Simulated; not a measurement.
# F2S2Er2, PBE: a self-consistent calculation at fixed positions

Program: an electronic-structure code (development build), plane waves with its own PAW datasets. The cell matches entry 1532174 of the Crystallography Open Database, at 1.040 times its volume per atom.

## Input

Lengths are in Å, energies in eV and positions fractional. Keys for the starting density, mixing and convergence are left out.

```yaml
crystal:
  lattice:
    - [3.795263, 0.0, 0.0]
    - [0.0, 3.795263, 0.0]
    - [0.0, 0.0, 6.902817]
  atoms:
    - { symbol: F, position: [0.75, 0.25, 0.0] }
    - { symbol: F, position: [0.25, 0.75, 0.0] }
    - { symbol: S, position: [0.25, 0.25, 0.6449] }
    - { symbol: S, position: [0.75, 0.75, 0.3551] }
    - { symbol: Er, position: [0.25, 0.25, 0.22864] }
    - { symbol: Er, position: [0.75, 0.75, 0.77136] }
kpoints:
  mp_grid: { grid: [5, 5, 3], shift: [0.0, 0.0, 0.0] }
magnetization:
  spin_polarized: false
scf:
  occupations: { method: fermi_dirac }
  lower_state_search: "off"
hamiltonian:
  pseudopotentials: { kind: paw }
  xc: pbe
basis:
  ecutwfc: 420
```

## Result

- Free energy: -27603.3715 eV per cell, -4600.5619 eV per atom (its zero depends on the PAW datasets)
- Energy extrapolated to zero smearing: -27602.7890 eV per cell
- Valence electrons: 70
- k-points at the start of the run: 12
- Spin: not polarised

Electrons near each atom are the smooth valence density's integral over a sphere (radii in Å: F 0.96, S 1.32, Er 1.40). The spheres may overlap, only waves up to 11 Å⁻¹ are summed, and the values aren't ionic charges.

| Atom | Electrons |
|---|---|
| F 1 | 6.71 |
| F 2 | 6.71 |
| S 3 | 5.35 |
| S 4 | 5.35 |
| Er 5 | 19.86 |
| Er 6 | 19.86 |

Long-wave Fourier components of the smooth valence density, as its integral over the cell times exp(-iG·r), in electrons:

| h k l | d, Å | Re | Im |
|---|---|---|---|
| 0 0 1 | 6.903 | 12.3 | 0.00 |
| 0 0 2 | 3.451 | -20.3 | 0.00 |
| 0 1 1 | 3.326 | -25.6 | 0.00 |
| 0 1 -1 | 3.326 | 25.6 | 0.00 |
| 1 0 1 | 3.326 | -25.6 | 0.00 |
| 1 0 -1 | 3.326 | 25.6 | 0.00 |
| 1 1 0 | 2.684 | -20.8 | 0.00 |
| 1 -1 0 | 2.684 | 20.8 | 0.00 |
| 0 1 2 | 2.553 | -10.5 | 0.00 |
| 0 1 -2 | 2.553 | 10.5 | 0.00 |
| 1 0 2 | 2.553 | -10.5 | 0.00 |
| 1 0 -2 | 2.553 | 10.5 | 0.00 |
| 1 1 1 | 2.501 | 8.61 | 0.00 |
| 1 1 -1 | 2.501 | 8.61 | 0.00 |

This state isn't known to be the ground state.
